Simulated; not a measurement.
# In4La2, r2SCAN: a self-consistent calculation at fixed positions

Program: an electronic-structure code (development build), plane waves with its own PAW datasets. The cell is a known structure type with other elements put in, at an estimated volume. It was generated, and needn't be a real material.

## Input

Lengths are in Å, energies in eV and positions fractional. Keys for the starting density, mixing and convergence are left out.

```yaml
crystal:
  lattice:
    - [4.986635, 0.0, 0.0]
    - [-2.493318, 4.318556, 0.0]
    - [0.0, 0.0, 7.887403]
  atoms:
    - { symbol: In, position: [0.3333, 0.6667, 0.454] }
    - { symbol: In, position: [0.6666, 0.3333, 0.954] }
    - { symbol: In, position: [0.3333, 0.6667, 0.046] }
    - { symbol: In, position: [0.6667, 0.3334, 0.546] }
    - { symbol: La, position: [0.0, 0.0, 0.25] }
    - { symbol: La, position: [0.0, 0.0, 0.75] }
kpoints:
  mp_grid: { grid: [4, 4, 3], shift: [0.0, 0.0, 0.5] }
magnetization:
  spin_polarized: false
scf:
  occupations: { method: fermi_dirac, width: 0.0155 }
  lower_state_search: "off"
hamiltonian:
  pseudopotentials: { kind: paw }
  xc: r2scan
basis:
  ecutwfc: 500
```

## Result

- Free energy: -34980.2981 eV per cell, -5830.0497 eV per atom (its zero depends on the PAW datasets)
- Energy extrapolated to zero smearing: -34980.2938 eV per cell
- Valence electrons: 74
- k-points at the start of the run: 17
- Spin: not polarised

Electrons near each atom are the smooth valence density's integral over a sphere (radii in Å: In 1.40, La 1.40). The spheres may overlap, only waves up to 11 Å⁻¹ are summed, and the values aren't ionic charges.

| Atom | Electrons |
|---|---|
| In 1 | 11.54 |
| In 2 | 11.54 |
| In 3 | 11.54 |
| In 4 | 11.54 |
| La 5 | 8.19 |
| La 6 | 8.19 |

Long-wave Fourier components of the smooth valence density, as its integral over the cell times exp(-iG·r), in electrons:

| h k l | d, Å | Re | Im |
|---|---|---|---|
| 0 1 0 | 4.319 | -6.74 | 0.00 |
| 1 0 0 | 4.319 | -6.74 | 0.00 |
| 1 -1 0 | 4.319 | -6.74 | -0.01 |
| 0 0 2 | 3.944 | 19.6 | 0.00 |
| 0 1 1 | 3.788 | 8.93 | 0.00 |
| 0 1 -1 | 3.788 | -8.92 | 0.00 |
| 1 0 1 | 3.788 | -8.93 | 0.00 |
| 1 0 -1 | 3.788 | 8.92 | 0.00 |
| 1 -1 1 | 3.788 | 8.92 | 0.00 |
| 1 -1 -1 | 3.788 | -8.92 | 0.00 |
| 0 1 2 | 2.912 | -19.7 | 0.00 |
| 0 1 -2 | 2.912 | -19.7 | 0.00 |
| 1 0 2 | 2.912 | -19.7 | 0.00 |
| 1 0 -2 | 2.912 | -19.7 | 0.00 |

This state isn't known to be the ground state.
